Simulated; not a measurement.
# S2F2Nd2, PBE +U: a self-consistent calculation at fixed positions

Program: an electronic-structure code (development build), plane waves with its own PAW datasets. The cell matches entry 1532166 of the Crystallography Open Database, at 1.030 times its volume per atom.

## Input

Lengths are in Å, energies in eV and positions fractional. Keys for the starting density, mixing and convergence are left out.

```yaml
crystal:
  lattice:
    - [3.97726908, 0.0, 0.0]
    - [0.0, 3.97726908, 0.0]
    - [0.0, 0.0, 6.98316725]
  atoms:
    - { symbol: S, position: [0.25, 0.25, 0.6486] }
    - { symbol: S, position: [0.75, 0.75, 0.3514] }
    - { symbol: F, position: [0.75, 0.25, 0.0] }
    - { symbol: F, position: [0.25, 0.75, 0.0] }
    - { symbol: Nd, position: [0.25, 0.25, 0.23007] }
    - { symbol: Nd, position: [0.75, 0.75, 0.76993] }
kpoints:
  mp_grid: { grid: [5, 5, 3], shift: [0.5, 0.5, 0.0] }
magnetization:
  spin_polarized: true
scf:
  occupations: { method: fermi_dirac, width: 0.1044 }
hamiltonian:
  pseudopotentials: { kind: paw }
  xc: pbe
  hubbard:
    projectors: atomic
    sites: [{ species: Nd, l: f, u: 7.61, j: 0.43 }]
basis:
  ecutwfc: 420
```

## Result

- Free energy: -18094.5219 eV per cell, -3015.7536 eV per atom (its zero depends on the PAW datasets)
- Energy extrapolated to zero smearing: -18094.5218 eV per cell
- Valence electrons: 54
- k-points at the start of the run: 38 (the crystal's symmetry wasn't imposed)
- Spin: collinear
- Total spin moment of the cell: about 6.0 μB

Electrons near each atom are the smooth valence density's integral over a sphere (radii in Å: S 1.32, F 0.96, Nd 1.40). The spheres may overlap, only waves up to 11 Å⁻¹ are summed, and the values aren't ionic charges. The spin moments are the program's own, from other spheres that don't overlap.

| Atom | Electrons | Spin moment, μB |
|---|---|---|
| S 1 | 5.41 | -0.04 |
| S 2 | 5.41 | -0.04 |
| F 3 | 6.72 | -0.01 |
| F 4 | 6.72 | -0.01 |
| Nd 5 | 11.31 | 2.93 |
| Nd 6 | 11.31 | 2.93 |

Long-wave Fourier components of the smooth valence density, as its integral over the cell times exp(-iG·r), in electrons:

| h k l | d, Å | Re | Im |
|---|---|---|---|
| 0 0 1 | 6.983 | 10.0 | 0.00 |
| 0 0 2 | 3.492 | -5.11 | 0.00 |
| 0 1 1 | 3.456 | -9.62 | 0.00 |
| 0 1 -1 | 3.456 | 9.62 | 0.00 |
| 1 0 1 | 3.456 | -9.62 | 0.00 |
| 1 0 -1 | 3.456 | 9.62 | 0.00 |
| 1 1 0 | 2.812 | -6.08 | 0.00 |
| 1 -1 0 | 2.812 | 6.08 | 0.00 |
| 0 1 2 | 2.624 | -6.57 | 0.00 |
| 0 1 -2 | 2.624 | 6.57 | 0.00 |
| 1 0 2 | 2.624 | -6.57 | 0.00 |
| 1 0 -2 | 2.624 | 6.57 | 0.00 |
| 1 1 1 | 2.609 | 11.2 | 0.00 |
| 1 1 -1 | 2.609 | 11.2 | 0.00 |

This state isn't known to be the ground state. An open f shell has many self-consistent states, and a run often ends in a higher one.
